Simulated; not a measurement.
# Rh3Ce, PBE +U: a self-consistent calculation at fixed positions

Program: an electronic-structure code (development build), plane waves with its own PAW datasets. The cell is strained, with displaced atoms. It was generated, and needn't be a real material.

## Input

Lengths are in Å, energies in eV and positions fractional. Keys for the starting density, mixing and convergence are left out.

```yaml
crystal:
  lattice:
    - [3.987854, -0.031186, 0.054914]
    - [-0.031186, 4.054475, -0.046914]
    - [0.054914, -0.046914, 3.854649]
  atoms:
    - { symbol: Rh, position: [0.99834, 0.50323, 0.499045] }
    - { symbol: Rh, position: [0.502865, 0.003248, 0.502925] }
    - { symbol: Rh, position: [0.50305, 0.499515, 0.994796] }
    - { symbol: Ce, position: [0.990006, 0.018375, 0.011261] }
kpoints:
  mp_grid: { grid: [5, 5, 5], shift: [0.5, 0.0, 0.0] }
magnetization:
  spin_polarized: true
scf:
  occupations: { method: fermi_dirac, width: 0.0968 }
hamiltonian:
  pseudopotentials: { kind: paw }
  xc: pbe
  hubbard:
    projectors: all-electron-ortho-atomic
    sites:
      - { species: Ce, l: f, u_eff: 3.51 }
      - { species: Rh, l: d, u_eff: 2.31 }
basis:
  ecutwfc: 420
```

## Result

- Free energy: -25779.9482 eV per cell, -6444.9870 eV per atom (its zero depends on the PAW datasets)
- Energy extrapolated to zero smearing: -25779.8977 eV per cell
- Valence electrons: 63
- k-points at the start of the run: 63
- Spin: collinear, with every site's spin moment under 0.01 μB

Electrons near each atom are the smooth valence density's integral over a sphere (radii in Å: Rh 1.40, Ce 1.40). The spheres may overlap, only waves up to 11 Å⁻¹ are summed, and the values aren't ionic charges.

| Atom | Electrons |
|---|---|
| Rh 1 | 16.51 |
| Rh 2 | 16.53 |
| Rh 3 | 16.49 |
| Ce 4 | 9.72 |

Long-wave Fourier components of the smooth valence density, as its integral over the cell times exp(-iG·r), in electrons:

| h k l | d, Å | Re | Im |
|---|---|---|---|
| 0 1 0 | 4.053 | -6.30 | -0.84 |
| 1 0 0 | 3.986 | -6.28 | 1.05 |
| 0 0 1 | 3.853 | -6.30 | 0.11 |
| 1 -1 0 | 2.864 | -6.27 | 0.17 |
| 0 1 -1 | 2.826 | -6.18 | -0.13 |
| 1 1 0 | 2.821 | -6.19 | 0.12 |
| 1 0 1 | 2.809 | -6.18 | -0.70 |
| 0 1 1 | 2.760 | -6.21 | -0.83 |
| 1 0 -1 | 2.733 | -6.17 | 0.98 |
| 1 -1 1 | 2.340 | 27.4 | 0.52 |
| 1 1 1 | 2.280 | 26.4 | -0.63 |
| 1 1 -1 | 2.272 | 26.3 | -0.64 |
| 1 -1 -1 | 2.259 | 26.0 | 0.46 |
| 0 2 0 | 2.027 | 21.9 | -0.84 |

This state isn't known to be the ground state. An open f shell has many self-consistent states, and a run often ends in a higher one.
